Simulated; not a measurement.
# Ag2YIn, a composed functional: a self-consistent calculation at fixed positions

Program: an electronic-structure code (development build), plane waves with its own PAW datasets. The cell is strained, with displaced atoms. It was generated, and needn't be a real material.

## Input

Lengths are in Å, energies in eV and positions fractional. Keys for the starting density, mixing and convergence are left out.

```yaml
crystal:
  lattice:
    - [0.088543, 3.417529, 3.398005]
    - [3.488524, -0.034952, 3.5215]
    - [3.346149, 3.398649, 0.107423]
  atoms:
    - { symbol: Ag, position: [0.22941, 0.253512, 0.299126] }
    - { symbol: Ag, position: [0.740088, 0.731588, 0.785631] }
    - { symbol: "Y", position: [0.515716, 0.454086, 0.484832] }
    - { symbol: In, position: [0.012832, 0.019519, 0.96449] }
kpoints:
  mp_grid: { grid: [3, 3, 3], shift: [0, 0, 0] }
magnetization:
  spin_polarized: false
scf:
  occupations: { method: fermi_dirac }
hamiltonian:
  pseudopotentials: { kind: paw }
  xc:
    exchange: pbe
    correlation: pbe
    exx: [{ coeff: 0.327, omega: 0.492 }, { coeff: 0.059 }]
basis:
  ecutwfc: 420
```

## Result

The hybrid ran on the mesh above. Its free energy and density were then corrected to a 5×5×5 mesh, by adding the change that a PBE run showed between the two meshes.

- Free energy: -24644.4127 eV per cell, -6161.1032 eV per atom (its zero depends on the PAW datasets)
- Valence electrons: 62
- k-points at the start of the run: 14
- Spin: not polarised

Electrons near each atom are the smooth valence density's integral over a sphere (radii in Å: Ag 1.40, Y 1.40, In 1.40). The spheres may overlap, only waves up to 11 Å⁻¹ are summed, and the values aren't ionic charges.

| Atom | Electrons |
|---|---|
| Ag 1 | 18.32 |
| Ag 2 | 18.27 |
| Y 3 | 8.98 |
| In 4 | 11.62 |

Long-wave Fourier components of the smooth valence density, as the integral over the cell of the density times exp(-iG·r), in electrons:

| h k l | d, Å | Re | Im |
|---|---|---|---|
| 0 1 0 | 4.043 | 0.62 | -3.24 |
| 1 1 1 | 3.989 | 5.05 | -2.06 |
| 1 0 0 | 3.850 | 3.46 | 0.03 |
| 0 0 1 | 3.822 | 1.08 | 1.70 |
| 1 0 1 | 3.425 | -12.9 | 5.88 |
| 1 1 0 | 3.400 | -13.1 | -4.48 |
| 0 1 1 | 3.367 | -12.8 | 9.02 |
| 1 2 1 | 2.478 | 30.7 | -0.10 |
| 1 -1 0 | 2.420 | 30.5 | -0.18 |
| 0 1 -1 | 2.418 | 29.4 | 5.17 |
| 2 1 1 | 2.408 | 30.6 | -0.23 |
| 1 1 2 | 2.383 | 28.2 | -4.98 |
| 1 0 -1 | 2.315 | 27.7 | 4.66 |
| 1 2 0 | 2.095 | 3.81 | -2.71 |

This state isn't known to be the ground state.
